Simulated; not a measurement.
# LuO6RuBa2, a composed functional: a self-consistent calculation at fixed positions

Program: an electronic-structure code (development build), plane waves with its own PAW datasets. The cell is strained, with displaced atoms. It was generated, and needn't be a real material.

## Input

Lengths are in Å, energies in eV and positions fractional. Keys for the starting density, mixing and convergence are left out.

```yaml
crystal:
  lattice:
    - [-0.010107, 4.243843, 4.146625]
    - [4.172063, -0.010189, 4.146707]
    - [4.139215, 4.211078, 0.022658]
  atoms:
    - { symbol: Lu, position: [0.005135, 0.003307, 0.994254] }
    - { symbol: O, position: [0.744768, 0.246901, 0.261863] }
    - { symbol: O, position: [0.24311, 0.726405, 0.305571] }
    - { symbol: O, position: [0.259896, 0.730918, 0.736526] }
    - { symbol: O, position: [0.734713, 0.282368, 0.745921] }
    - { symbol: O, position: [0.254223, 0.297509, 0.725668] }
    - { symbol: O, position: [0.758078, 0.742733, 0.257701] }
    - { symbol: Ru, position: [0.512633, 0.510973, 0.472163] }
    - { symbol: Ba, position: [0.225714, 0.249771, 0.274168] }
    - { symbol: Ba, position: [0.755228, 0.764901, 0.750172] }
kpoints:
  mp_grid: { grid: [2, 2, 2], shift: [0, 0, 0] }
magnetization:
  spin_polarized: false
scf:
  occupations: { method: fermi_dirac, width: 0.0637 }
hamiltonian:
  pseudopotentials: { kind: paw }
  xc: { preset: r2scan0, exx: 0.242 }
basis:
  ecutwfc: 500
```

## Result

The hybrid ran on the mesh above. Its free energy and density were then corrected to a 4×4×4 mesh, by adding the change that an r2SCAN run showed between the two meshes.

- Free energy: -35975.5078 eV per cell, -3597.5508 eV per atom (its zero depends on the PAW datasets)
- Valence electrons: 97
- k-points at the start of the run: 8
- Spin: not polarised

Electrons near each atom are the smooth valence density's integral over a sphere (radii in Å: Lu 1.40, O 0.95, Ru 1.40, Ba 1.40). The spheres may overlap, only waves up to 11 Å⁻¹ are summed, and the values aren't ionic charges.

| Atom | Electrons |
|---|---|
| Lu 1 | 23.20 |
| O 2 | 5.74 |
| O 3 | 5.74 |
| O 4 | 5.72 |
| O 5 | 5.69 |
| O 6 | 5.72 |
| O 7 | 5.75 |
| Ru 8 | 15.65 |
| Ba 9 | 7.35 |
| Ba 10 | 7.34 |

Long-wave Fourier components of the smooth valence density, as its integral over the cell times exp(-iG·r), in electrons:

| h k l | d, Å | Re | Im |
|---|---|---|---|
| 0 1 0 | 4.838 | 4.67 | 0.60 |
| 1 0 0 | 4.838 | 8.90 | 0.40 |
| 1 1 1 | 4.823 | 5.64 | -0.48 |
| 0 0 1 | 4.788 | 3.66 | -0.96 |
| 1 0 1 | 4.232 | 31.7 | 2.40 |
| 0 1 1 | 4.160 | 31.3 | -0.69 |
| 1 1 0 | 4.135 | 31.5 | -0.19 |
| 1 -1 0 | 2.982 | 24.2 | 1.10 |
| 2 1 1 | 2.966 | 24.2 | 0.88 |
| 1 1 2 | 2.952 | 24.2 | 2.60 |
| 0 1 -1 | 2.950 | 24.4 | -1.99 |
| 1 2 1 | 2.941 | 24.0 | -2.12 |
| 1 0 -1 | 2.925 | 22.9 | 0.42 |
| 2 0 1 | 2.552 | 9.77 | -0.70 |

This state isn't known to be the ground state.
